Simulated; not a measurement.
# Ni2F6, PBE +U: a self-consistent calculation at fixed positions

Program: an electronic-structure code (development build), plane waves with its own PAW datasets. The cell is a known structure type with other elements put in, at an estimated volume. It was generated, and needn't be a real material.

## Input

Lengths are in Å, energies in eV and positions fractional. Keys for the starting density, mixing and convergence are left out.

```yaml
crystal:
  lattice:
    - [0.0, 3.78306171, 3.78306171]
    - [3.78306171, 0.0, 3.78306171]
    - [3.78306171, 3.78306171, 0.0]
  atoms:
    - { symbol: Ni, position: [0.0, 0.0, 0.0], spin: 3.0 }
    - { symbol: Ni, position: [0.5, 0.5, 0.5], spin: 3.0 }
    - { symbol: F, position: [0.75, 0.25, 0.25] }
    - { symbol: F, position: [0.25, 0.75, 0.75] }
    - { symbol: F, position: [0.25, 0.75, 0.25] }
    - { symbol: F, position: [0.75, 0.25, 0.75] }
    - { symbol: F, position: [0.25, 0.25, 0.75] }
    - { symbol: F, position: [0.75, 0.75, 0.25] }
kpoints:
  mp_grid: { grid: [4, 4, 4], shift: [0.0, 0.0, 0.0] }
magnetization:
  spin_polarized: true
scf:
  occupations: { method: fermi_dirac, width: 0.0231 }
hamiltonian:
  pseudopotentials: { kind: paw }
  xc: pbe
  hubbard:
    projectors: all-electron-ortho-atomic
    sites: [{ species: Ni, l: d, u_eff: 6.42 }]
basis:
  ecutwfc: 420
```

## Result

- Free energy: -16520.6688 eV per cell, -2065.0836 eV per atom (its zero depends on the PAW datasets)
- Energy extrapolated to zero smearing: -16520.6636 eV per cell
- Valence electrons: 78
- k-points at the start of the run: 8
- Spin: collinear
- Total spin moment of the cell: about 2.0 μB

Electrons near each atom are the smooth valence density's integral over a sphere (radii in Å: Ni 1.38, F 0.96). The spheres may overlap, only waves up to 11 Å⁻¹ are summed, and the values aren't ionic charges. The spin moments are the program's own, from other spheres that don't overlap.

| Atom | Electrons | Spin moment, μB |
|---|---|---|
| Ni 1 | 18.24 | 1.36 |
| Ni 2 | 18.24 | 1.36 |
| F 3 | 6.67 | -0.14 |
| F 4 | 6.67 | -0.14 |
| F 5 | 6.67 | -0.14 |
| F 6 | 6.67 | -0.14 |
| F 7 | 6.67 | -0.14 |
| F 8 | 6.67 | -0.14 |

Long-wave Fourier components of the smooth valence density, as the integral over the cell of the density times exp(-iG·r), in electrons:

| h k l | d, Å | Re | Im |
|---|---|---|---|
| 0 1 1 | 3.783 | 40.9 | 0.00 |
| 1 0 1 | 3.783 | 40.9 | 0.00 |
| 1 1 0 | 3.783 | 40.9 | 0.00 |
| 1 2 1 | 2.675 | 14.9 | 0.00 |
| 2 1 1 | 2.675 | 14.9 | 0.00 |
| 0 1 -1 | 2.675 | 14.9 | 0.00 |
| 1 0 -1 | 2.675 | 14.9 | 0.00 |
| 1 1 2 | 2.675 | 14.9 | 0.00 |
| 1 -1 0 | 2.675 | 14.9 | 0.00 |
| 0 0 2 | 2.184 | -3.68 | 0.00 |
| 0 2 0 | 2.184 | -3.68 | 0.00 |
| 2 0 0 | 2.184 | -3.68 | 0.00 |
| 2 2 2 | 2.184 | -3.68 | 0.00 |
| 0 2 2 | 1.891 | 42.2 | 0.00 |

This state isn't known to be the ground state.
